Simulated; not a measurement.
# S8Na4As4, r2SCAN: a self-consistent calculation at fixed positions

Program: an electronic-structure code (development build), plane waves with its own PAW datasets. The cell matches entry 2107325 of the Crystallography Open Database, at 0.983 times its volume per atom.

## Input

Lengths are in Å, energies in eV and positions fractional. Keys for the starting density, mixing and convergence are left out.

```yaml
crystal:
  lattice:
    - [7.8285692, 0.0, 0.0]
    - [0.0, 11.22727993, 0.0]
    - [-3.70464441, 0.0, 4.11586056]
  atoms:
    - { symbol: S, position: [0.5922, 0.1242, 0.8169] }
    - { symbol: S, position: [0.4078, 0.6242, 0.6831] }
    - { symbol: S, position: [0.4078, 0.8758, 0.1831] }
    - { symbol: S, position: [0.5922, 0.3758, 0.3169] }
    - { symbol: Na, position: [0.5095, 0.1246, 0.2408] }
    - { symbol: Na, position: [0.4905, 0.6246, 0.2592] }
    - { symbol: Na, position: [0.4905, 0.8754, 0.7592] }
    - { symbol: Na, position: [0.5095, 0.3754, 0.7408] }
    - { symbol: S, position: [0.0232, 0.1607, 0.6535] }
    - { symbol: S, position: [0.9768, 0.6607, 0.8465] }
    - { symbol: S, position: [0.9768, 0.8393, 0.3465] }
    - { symbol: S, position: [0.0232, 0.3393, 0.1535] }
    - { symbol: As, position: [0.9606, 0.1416, 0.1827] }
    - { symbol: As, position: [0.0394, 0.6416, 0.3173] }
    - { symbol: As, position: [0.0394, 0.8584, 0.8173] }
    - { symbol: As, position: [0.9606, 0.3584, 0.6827] }
kpoints:
  mp_grid: { grid: [3, 2, 5], shift: [0.0, 0.0, 0.5] }
magnetization:
  spin_polarized: false
scf:
  occupations: { method: fermi_dirac, width: 0.0118 }
  lower_state_search: "off"
hamiltonian:
  pseudopotentials: { kind: paw }
  xc: r2scan
basis:
  ecutwfc: 500
```

## Result

- Free energy: -32670.6763 eV per cell, -2041.9173 eV per atom (its zero depends on the PAW datasets)
- Energy extrapolated to zero smearing: -32670.6763 eV per cell
- Valence electrons: 144
- k-points at the start of the run: 16
- Spin: not polarised

Electrons near each atom are the smooth valence density's integral over a sphere (radii in Å: S 1.32, Na 1.40, As 1.40). The spheres may overlap, only waves up to 11 Å⁻¹ are summed, and the values aren't ionic charges.

| Atom | Electrons |
|---|---|
| S 1 | 5.44 |
| S 2 | 5.44 |
| S 3 | 5.44 |
| S 4 | 5.44 |
| Na 5 | 8.28 |
| Na 6 | 8.28 |
| Na 7 | 8.28 |
| Na 8 | 8.28 |
| S 9 | 5.38 |
| S 10 | 5.38 |
| S 11 | 5.38 |
| S 12 | 5.38 |
| As 13 | 14.17 |
| As 14 | 14.17 |
| As 15 | 14.17 |
| As 16 | 14.17 |

Long-wave Fourier components of the smooth valence density, as the integral over the cell of the density times exp(-iG·r), in electrons:

| h k l | d, Å | Re | Im |
|---|---|---|---|
| 1 0 0 | 5.819 | 21.3 | 0.00 |
| 0 2 0 | 5.614 | -18.6 | 0.00 |
| 1 1 0 | 5.166 | 15.9 | 0.00 |
| 1 -1 0 | 5.166 | -15.9 | 0.00 |
| 1 1 -1 | 4.961 | -1.39 | 0.00 |
| 1 -1 -1 | 4.961 | -1.39 | 0.00 |
| 1 2 0 | 4.040 | -16.0 | 0.00 |
| 1 -2 0 | 4.040 | -16.0 | 0.00 |
| 1 2 -1 | 3.940 | 20.4 | 0.00 |
| 1 -2 -1 | 3.940 | -20.4 | 0.00 |
| 0 1 1 | 3.864 | 13.0 | 0.00 |
| 0 1 -1 | 3.864 | 13.0 | 0.00 |
| 2 1 -1 | 3.692 | -10.9 | 0.00 |
| 2 -1 -1 | 3.692 | -10.9 | 0.00 |

This state isn't known to be the ground state.
